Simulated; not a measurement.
# TeK2, a composed functional: a self-consistent calculation at fixed positions

Program: an electronic-structure code (development build), plane waves with its own PAW datasets. The cell is strained, with displaced atoms. It was generated, and needn't be a real material.

## Input

Lengths are in Å, energies in eV and positions fractional. Keys for the starting density, mixing and convergence are left out.

```yaml
crystal:
  lattice:
    - [0.031054, 3.975389, 4.037484]
    - [4.062566, 0.039311, 4.029227]
    - [4.068454, 3.97302, 0.033423]
  atoms:
    - { symbol: Te, position: [0.999519, 0.0226, 0.987686] }
    - { symbol: K, position: [0.247814, 0.276724, 0.235367] }
    - { symbol: K, position: [0.754985, 0.746461, 0.701691] }
kpoints:
  mp_grid: { grid: [2, 2, 2], shift: [0, 0, 0] }
magnetization:
  spin_polarized: false
scf:
  occupations: { method: fermi_dirac }
hamiltonian:
  pseudopotentials: { kind: paw }
  xc: { preset: r2scan0, exx: 0.313 }
basis:
  ecutwfc: 500
```

## Result

The hybrid ran on the mesh above. Its free energy and density were then corrected to a 4×4×4 mesh, by adding the change that an r2SCAN run showed between the two meshes.

- Free energy: -10083.3103 eV per cell, -3361.1034 eV per atom (its zero depends on the PAW datasets)
- Valence electrons: 34
- k-points at the start of the run: 8
- Spin: not polarised

Electrons near each atom are the smooth valence density's integral over a sphere (radii in Å: Te 1.40, K 1.40). The spheres may overlap, only waves up to 11 Å⁻¹ are summed, and the values aren't ionic charges.

| Atom | Electrons |
|---|---|
| Te 1 | 14.21 |
| K 2 | 7.84 |
| K 3 | 7.84 |

Long-wave Fourier components of the smooth valence density, as its integral over the cell times exp(-iG·r), in electrons:

| h k l | d, Å | Re | Im |
|---|---|---|---|
| 1 1 1 | 4.666 | 15.2 | -0.52 |
| 1 0 0 | 4.619 | 13.1 | 0.04 |
| 0 0 1 | 4.615 | 11.4 | 0.70 |
| 0 1 0 | 4.605 | 11.4 | -1.72 |
| 0 1 1 | 4.050 | -0.35 | -2.28 |
| 1 1 0 | 4.016 | -0.72 | -0.62 |
| 1 0 1 | 3.954 | -0.47 | -1.37 |
| 1 2 1 | 2.861 | 18.1 | -1.40 |
| 1 0 -1 | 2.843 | 18.2 | -2.61 |
| 1 1 2 | 2.842 | 17.6 | 2.99 |
| 2 1 1 | 2.833 | 18.3 | 0.50 |
| 1 -1 0 | 2.816 | 18.1 | 1.88 |
| 0 1 -1 | 2.803 | 17.6 | -4.43 |
| 1 2 2 | 2.448 | 4.55 | -1.68 |

This state isn't known to be the ground state.
